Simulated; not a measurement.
# Mn2W2Mg2, r2SCAN: a self-consistent calculation at fixed positions

Program: an electronic-structure code (development build), plane waves with its own PAW datasets. The cell is a known structure type with other elements put in, then strained and with its atoms displaced. It was generated, and needn't be a real material.

## Input

Lengths are in Å, energies in eV and positions fractional. Keys for the starting density, mixing and convergence are left out.

```yaml
crystal:
  lattice:
    - [3.944721, -0.000495, -0.000971]
    - [-0.000495, 3.945775, -0.00023]
    - [-0.001603, -0.00038, 6.512079]
  atoms:
    - { symbol: Mn, position: [0.749262, 0.223137, 0.510832] }
    - { symbol: Mn, position: [0.245385, 0.725837, 0.48402] }
    - { symbol: W, position: [0.239707, 0.282953, 0.740334] }
    - { symbol: W, position: [0.763763, 0.720662, 0.249018] }
    - { symbol: Mg, position: [0.257037, 0.267112, 0.18296] }
    - { symbol: Mg, position: [0.72579, 0.737195, 0.82386] }
kpoints:
  mp_grid: { grid: [5, 5, 3], shift: [0.0, 0.0, 0.0] }
magnetization:
  spin_polarized: false
scf:
  occupations: { method: fermi_dirac }
  lower_state_search: "off"
hamiltonian:
  pseudopotentials: { kind: paw }
  xc: r2scan
basis:
  ecutwfc: 500
```

## Result

- Free energy: -32449.9759 eV per cell, -5408.3293 eV per atom (its zero depends on the PAW datasets)
- Energy extrapolated to zero smearing: -32449.8902 eV per cell
- Valence electrons: 78
- k-points at the start of the run: 38
- Spin: not polarised

Electrons near each atom are the smooth valence density's integral over a sphere (radii in Å: Mn 1.40, W 1.40, Mg 1.40). The spheres may overlap, only waves up to 11 Å⁻¹ are summed, and the values aren't ionic charges.

| Atom | Electrons |
|---|---|
| Mn 1 | 14.87 |
| Mn 2 | 14.94 |
| W 3 | 12.49 |
| W 4 | 12.47 |
| Mg 5 | 9.24 |
| Mg 6 | 9.21 |

Long-wave Fourier components of the smooth valence density, as its integral over the cell times exp(-iG·r), in electrons:

| h k l | d, Å | Re | Im |
|---|---|---|---|
| 0 0 1 | 6.512 | -20.4 | -0.64 |
| 0 1 0 | 3.946 | -5.04 | 0.10 |
| 1 0 0 | 3.945 | 0.17 | -0.09 |
| 0 1 -1 | 3.375 | -5.31 | 0.53 |
| 1 0 -1 | 3.375 | -2.09 | 1.72 |
| 0 1 1 | 3.374 | 3.95 | 1.16 |
| 1 0 1 | 3.373 | 0.19 | -0.16 |
| 0 0 2 | 3.256 | -3.80 | 0.02 |
| 1 -1 0 | 2.790 | 6.80 | 3.80 |
| 1 1 0 | 2.789 | -7.06 | 3.28 |
| 1 -1 -1 | 2.565 | 26.7 | -2.57 |
| 1 1 -1 | 2.564 | -24.2 | -3.60 |
| 1 -1 1 | 2.564 | 20.3 | -2.24 |
| 1 1 1 | 2.564 | -22.4 | -3.65 |

This state isn't known to be the ground state.
